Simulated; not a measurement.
# SmPd3, r2SCAN +U: a self-consistent calculation at fixed positions

Program: an electronic-structure code (development build), plane waves with its own PAW datasets. The cell is a slab in vacuum. It was generated, and needn't be a real material.

## Input

Lengths are in Å, energies in eV and positions fractional. Keys for the starting density, mixing and convergence are left out.

```yaml
crystal:
  lattice:
    - [4.001337, 0.0, 0.0]
    - [5.3e-05, 4.002444, 0.0]
    - [0.0, 0.0, 16.721269]
  atoms:
    - { symbol: Sm, position: [0.996556, 0.051712, 0.060084], spin: 5.0 }
    - { symbol: Pd, position: [0.998281, 0.483337, 0.181841], spin: 1.0 }
    - { symbol: Pd, position: [0.472483, 0.059493, 0.181466], spin: 1.0 }
    - { symbol: Pd, position: [0.526464, 0.484675, 0.058639], spin: 1.0 }
kpoints:
  mp_grid: { grid: [5, 5, 1], shift: [0.0, 0.0, 0.0] }
magnetization:
  spin_polarized: true
scf:
  occupations: { method: fermi_dirac }
hamiltonian:
  pseudopotentials: { kind: paw }
  xc: r2scan
  hubbard:
    projectors: all-electron-ortho-atomic
    sites: [{ species: Sm, l: f, u_eff: 6.99 }]
basis:
  ecutwfc: 500
```

## Result

- Free energy: -29213.8271 eV per cell, -7303.4568 eV per atom (its zero depends on the PAW datasets)
- Energy extrapolated to zero smearing: -29213.7926 eV per cell
- Valence electrons: 70
- k-points at the start of the run: 13
- Spin: collinear
- Total spin moment of the cell: about 5.3 μB

Electrons near each atom are the smooth valence density's integral over a sphere (radii in Å: Sm 1.40, Pd 1.40). The spheres may overlap, only waves up to 11 Å⁻¹ are summed, and the values aren't ionic charges. The spin moments are the program's own, from other spheres that don't overlap.

| Atom | Electrons | Spin moment, μB |
|---|---|---|
| Sm 1 | 13.79 | 5.03 |
| Pd 2 | 17.31 | -0.06 |
| Pd 3 | 17.31 | -0.05 |
| Pd 4 | 17.45 | -0.04 |

Eigenvalues of the Hubbard occupation matrices (spin up; spin down):

- Sm 1 4f: 0.02 0.02 1.00 1.00 1.00 1.00 1.00; 0.00 0.00 0.00 0.01 0.01 0.01 0.01

Long-wave Fourier components of the smooth valence density, as its integral over the cell times exp(-iG·r), in electrons:

| h k l | d, Å | Re | Im |
|---|---|---|---|
| 0 0 1 | 16.721 | 45.7 | -44.4 |
| 0 0 2 | 8.361 | 0.90 | -47.0 |
| 0 0 3 | 5.574 | -17.8 | -17.1 |
| 0 0 4 | 4.180 | -2.38 | 2.83 |
| 0 1 0 | 4.002 | -4.70 | -11.4 |
| 1 0 0 | 4.001 | -2.92 | 0.32 |
| 0 1 1 | 3.893 | -11.6 | -5.09 |
| 0 1 -1 | 3.893 | 3.74 | -9.17 |
| 1 0 1 | 3.892 | -4.00 | 2.21 |
| 1 0 -1 | 3.892 | -1.77 | 0.66 |
| 0 1 2 | 3.610 | -10.2 | 3.64 |
| 0 1 -2 | 3.610 | 5.54 | -2.12 |
| 1 0 2 | 3.609 | -2.62 | 4.92 |
| 1 0 -2 | 3.609 | -2.60 | 1.47 |

This state isn't known to be the ground state. An open f shell has many self-consistent states, and a run often ends in a higher one.
